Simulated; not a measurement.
# CeAs, a composed functional: a self-consistent calculation at fixed positions

Program: an electronic-structure code (development build), plane waves with its own PAW datasets. The cell is a known structure type with other elements put in, at an estimated volume. It was generated, and needn't be a real material.

## Input

Lengths are in Å, energies in eV and positions fractional. Keys for the starting density, mixing and convergence are left out.

```yaml
crystal:
  lattice:
    - [0.0, 3.056602, 3.056602]
    - [3.056602, 0.0, 3.056602]
    - [3.056602, 3.056602, 0.0]
  atoms:
    - { symbol: Ce, position: [0.5, 0.5, 0.5] }
    - { symbol: As, position: [0.0, 0.0, 0.0] }
kpoints:
  mp_grid: { grid: [5, 5, 5], shift: [0.0, 0.0, 0.0] }
magnetization:
  spin_polarized: false
scf:
  occupations: { method: fermi_dirac }
  lower_state_search: "off"
hamiltonian:
  pseudopotentials: { kind: paw }
  xc: { exchange: { rpbe: 0.29, b88: 0.71 }, correlation: pbe }
basis:
  ecutwfc: 420
```

## Result

- Free energy: -11464.5665 eV per cell, -5732.2833 eV per atom (its zero depends on the PAW datasets)
- Energy extrapolated to zero smearing: -11464.4448 eV per cell
- Valence electrons: 27
- k-points at the start of the run: 10
- Spin: not polarised

Electrons near each atom are the smooth valence density's integral over a sphere (radii in Å: Ce 1.40, As 1.40). The spheres may overlap, only waves up to 11 Å⁻¹ are summed, and the values aren't ionic charges.

| Atom | Electrons |
|---|---|
| Ce 1 | 9.26 |
| As 2 | 14.13 |

Long-wave Fourier components of the smooth valence density, as its integral over the cell times exp(-iG·r), in electrons:

| h k l | d, Å | Re | Im |
|---|---|---|---|
| 0 1 0 | 3.530 | 5.39 | 0.00 |
| 1 0 0 | 3.530 | 5.39 | 0.00 |
| 0 0 1 | 3.530 | 5.39 | 0.00 |
| 1 1 1 | 3.530 | 5.39 | 0.00 |
| 0 1 1 | 3.057 | 14.9 | 0.00 |
| 1 0 1 | 3.057 | 14.9 | 0.00 |
| 1 1 0 | 3.057 | 14.9 | 0.00 |
| 1 -1 0 | 2.161 | 9.77 | 0.00 |
| 0 1 -1 | 2.161 | 9.77 | 0.00 |
| 1 0 -1 | 2.161 | 9.77 | 0.00 |
| 1 2 1 | 2.161 | 9.77 | 0.00 |
| 2 1 1 | 2.161 | 9.77 | 0.00 |
| 1 1 2 | 2.161 | 9.77 | 0.00 |
| 1 -1 1 | 1.843 | 5.46 | 0.00 |

This state isn't known to be the ground state.
